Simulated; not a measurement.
# CeS, r2SCAN: a self-consistent calculation at fixed positions

Program: an electronic-structure code (development build), plane waves with its own PAW datasets. The cell matches entry 9008614 of the Crystallography Open Database, at 1.042 times its volume per atom.

## Input

Lengths are in Å, energies in eV and positions fractional. Keys for the starting density, mixing and convergence are left out.

```yaml
crystal:
  lattice:
    - [0.0, 2.928649, 2.928649]
    - [2.928649, 0.0, 2.928649]
    - [2.928649, 2.928649, 0.0]
  atoms:
    - { symbol: Ce, position: [0.0, 0.0, 0.0] }
    - { symbol: S, position: [0.5, 0.5, 0.5] }
kpoints:
  mp_grid: { grid: [5, 5, 5], shift: [0.0, 0.0, 0.0] }
magnetization:
  spin_polarized: false
scf:
  occupations: { method: fermi_dirac }
  lower_state_search: standard
hamiltonian:
  pseudopotentials: { kind: paw }
  xc: r2scan
basis:
  ecutwfc: 500
```

## Result

- Free energy: -7500.0032 eV per cell, -3750.0016 eV per atom (its zero depends on the PAW datasets)
- Energy extrapolated to zero smearing: -7499.9097 eV per cell
- Valence electrons: 18
- k-points at the start of the run: 10
- Spin: not polarised

Electrons near each atom are the smooth valence density's integral over a sphere (radii in Å: Ce 1.40, S 1.32). The spheres may overlap, only waves up to 11 Å⁻¹ are summed, and the values aren't ionic charges.

| Atom | Electrons |
|---|---|
| Ce 1 | 9.29 |
| S 2 | 5.44 |

Long-wave Fourier components of the smooth valence density, as its integral over the cell times exp(-iG·r), in electrons:

| h k l | d, Å | Re | Im |
|---|---|---|---|
| 0 0 1 | 3.382 | 2.27 | 0.00 |
| 0 1 0 | 3.382 | 2.27 | 0.00 |
| 1 0 0 | 3.382 | 2.27 | 0.00 |
| 1 1 1 | 3.382 | 2.27 | 0.00 |
| 0 1 1 | 2.929 | 6.90 | 0.00 |
| 1 0 1 | 2.929 | 6.90 | 0.00 |
| 1 1 0 | 2.929 | 6.90 | 0.00 |
| 0 1 -1 | 2.071 | 2.71 | 0.00 |
| 1 0 -1 | 2.071 | 2.71 | 0.00 |
| 1 1 2 | 2.071 | 2.71 | 0.00 |
| 1 2 1 | 2.071 | 2.71 | 0.00 |
| 1 -1 0 | 2.071 | 2.71 | 0.00 |
| 2 1 1 | 2.071 | 2.71 | 0.00 |
| 0 1 2 | 1.766 | 0.42 | 0.00 |

This state isn't known to be the ground state.
